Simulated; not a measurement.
# RuSr2H6, PBE: a self-consistent calculation at fixed positions

Program: an electronic-structure code (development build), plane waves with its own PAW datasets. The cell matches entry 1541263 of the Crystallography Open Database, at 0.986 times its volume per atom.

## Input

Lengths are in Å, energies in eV and positions fractional. Keys for the starting density, mixing and convergence are left out.

```yaml
crystal:
  lattice:
    - [0.0, 3.781956, 3.781956]
    - [3.781956, 0.0, 3.781956]
    - [3.781956, 3.781956, 0.0]
  atoms:
    - { symbol: Ru, position: [0.0, 0.0, 0.0] }
    - { symbol: Sr, position: [0.25, 0.25, 0.25] }
    - { symbol: Sr, position: [0.75, 0.75, 0.75] }
    - { symbol: H, position: [0.777, 0.223, 0.223] }
    - { symbol: H, position: [0.223, 0.777, 0.223] }
    - { symbol: H, position: [0.223, 0.777, 0.777] }
    - { symbol: H, position: [0.777, 0.223, 0.777] }
    - { symbol: H, position: [0.223, 0.223, 0.777] }
    - { symbol: H, position: [0.777, 0.777, 0.223] }
kpoints:
  mp_grid: { grid: [4, 4, 4], shift: [0.0, 0.0, 0.0] }
magnetization:
  spin_polarized: false
scf:
  occupations: { method: fermi_dirac }
  lower_state_search: "off"
hamiltonian:
  pseudopotentials: { kind: paw }
  xc: pbe
basis:
  ecutwfc: 420
```

## Result

- Free energy: -13067.5955 eV per cell, -1451.9551 eV per atom (its zero depends on the PAW datasets)
- Energy extrapolated to zero smearing: -13067.5954 eV per cell
- Valence electrons: 42
- k-points at the start of the run: 8
- Spin: not polarised

Electrons near each atom are the smooth valence density's integral over a sphere (radii in Å: Ru 1.40, Sr 1.40, H 0.66). The spheres may overlap, only waves up to 11 Å⁻¹ are summed, and the values aren't ionic charges.

| Atom | Electrons |
|---|---|
| Ru 1 | 15.77 |
| Sr 2 | 8.05 |
| Sr 3 | 8.05 |
| H 4 | 0.70 |
| H 5 | 0.70 |
| H 6 | 0.70 |
| H 7 | 0.70 |
| H 8 | 0.70 |
| H 9 | 0.70 |

Long-wave Fourier components of the smooth valence density, as its integral over the cell times exp(-iG·r), in electrons:

| h k l | d, Å | Re | Im |
|---|---|---|---|
| 1 1 1 | 4.367 | 13.5 | 0.00 |
| 0 0 1 | 4.367 | 13.5 | 0.00 |
| 0 1 0 | 4.367 | 13.5 | 0.00 |
| 1 0 0 | 4.367 | 13.5 | 0.00 |
| 0 1 1 | 3.782 | 1.59 | 0.00 |
| 1 0 1 | 3.782 | 1.59 | 0.00 |
| 1 1 0 | 3.782 | 1.59 | 0.00 |
| 0 1 -1 | 2.674 | 15.4 | 0.00 |
| 1 0 -1 | 2.674 | 15.4 | 0.00 |
| 1 1 2 | 2.674 | 15.4 | 0.00 |
| 1 2 1 | 2.674 | 15.4 | 0.00 |
| 1 -1 0 | 2.674 | 15.4 | 0.00 |
| 2 1 1 | 2.674 | 15.4 | 0.00 |
| 0 1 2 | 2.281 | 6.71 | 0.00 |

This state isn't known to be the ground state.
